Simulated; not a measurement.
# Li2Ca2Tb2, PBE: a self-consistent calculation at fixed positions

Program: an electronic-structure code (development build), plane waves with its own PAW datasets. The cell is a known structure type with other elements put in, at an estimated volume. It was generated, and needn't be a real material.

## Input

Lengths are in Å, energies in eV and positions fractional. Keys for the starting density, mixing and convergence are left out.

```yaml
crystal:
  lattice:
    - [0.0, 5.38806555, 0.0]
    - [10.77613109, 0.0, 0.0]
    - [2.69403277, 2.69403277, -5.67129584]
  atoms:
    - { symbol: Li, position: [0.0, 0.0, 0.0] }
    - { symbol: Li, position: [0.0, 0.5, 0.0] }
    - { symbol: Ca, position: [0.25, 0.375, 0.5] }
    - { symbol: Ca, position: [0.25, 0.875, 0.5] }
    - { symbol: Tb, position: [0.5, 0.25, 0.0] }
    - { symbol: Tb, position: [0.5, 0.75, 0.0] }
kpoints:
  mp_grid: { grid: [4, 2, 3], shift: [0.5, 0.0, 0.0] }
magnetization:
  spin_polarized: true
scf:
  occupations: { method: fermi_dirac }
hamiltonian:
  pseudopotentials: { kind: paw }
  xc: pbe
basis:
  ecutwfc: 420
```

## Result

- Free energy: -23926.6362 eV per cell, -3987.7727 eV per atom (its zero depends on the PAW datasets)
- Energy extrapolated to zero smearing: -23926.2883 eV per cell
- Valence electrons: 64
- k-points at the start of the run: 12 (the crystal's symmetry wasn't imposed)
- Spin: collinear
- Total spin moment of the cell: about 0.0 μB

Electrons near each atom are the smooth valence density's integral over a sphere (radii in Å: Li 1.40, Ca 1.40, Tb 1.40). The spheres may overlap, only waves up to 11 Å⁻¹ are summed, and the values aren't ionic charges. The spin moments are the program's own, from other spheres that don't overlap.

| Atom | Electrons | Spin moment, μB |
|---|---|---|
| Li 1 | 2.34 | 0.01 |
| Li 2 | 2.34 | -0.01 |
| Ca 3 | 8.26 | -0.04 |
| Ca 4 | 8.26 | 0.04 |
| Tb 5 | 16.61 | -5.72 |
| Tb 6 | 16.61 | 5.72 |

Long-wave Fourier components of the smooth valence density, as its integral over the cell times exp(-iG·r), in electrons:

| h k l | d, Å | Re | Im |
|---|---|---|---|
| 0 0 1 | 5.671 | 20.7 | -0.01 |
| 1 0 0 | 4.867 | -25.4 | -14.9 |
| 1 0 1 | 4.867 | -25.4 | 14.9 |
| 0 2 0 | 4.867 | -25.4 | 14.9 |
| 0 2 1 | 4.867 | -25.4 | -14.9 |
| 1 2 1 | 3.810 | 17.6 | 0.00 |
| 1 -2 0 | 3.810 | 17.6 | 0.00 |
| 1 2 0 | 3.163 | 39.2 | 0.00 |
| 1 -2 -1 | 3.163 | 39.2 | 0.00 |
| 1 -2 1 | 3.163 | 39.2 | 0.00 |
| 1 2 2 | 3.163 | 39.2 | 0.00 |
| 1 0 -1 | 3.095 | -20.1 | 11.1 |
| 0 2 -1 | 3.095 | -20.1 | -11.1 |
| 1 0 2 | 3.095 | -20.2 | -11.1 |

This state isn't known to be the ground state. An open f shell has many self-consistent states, and a run often ends in a higher one.
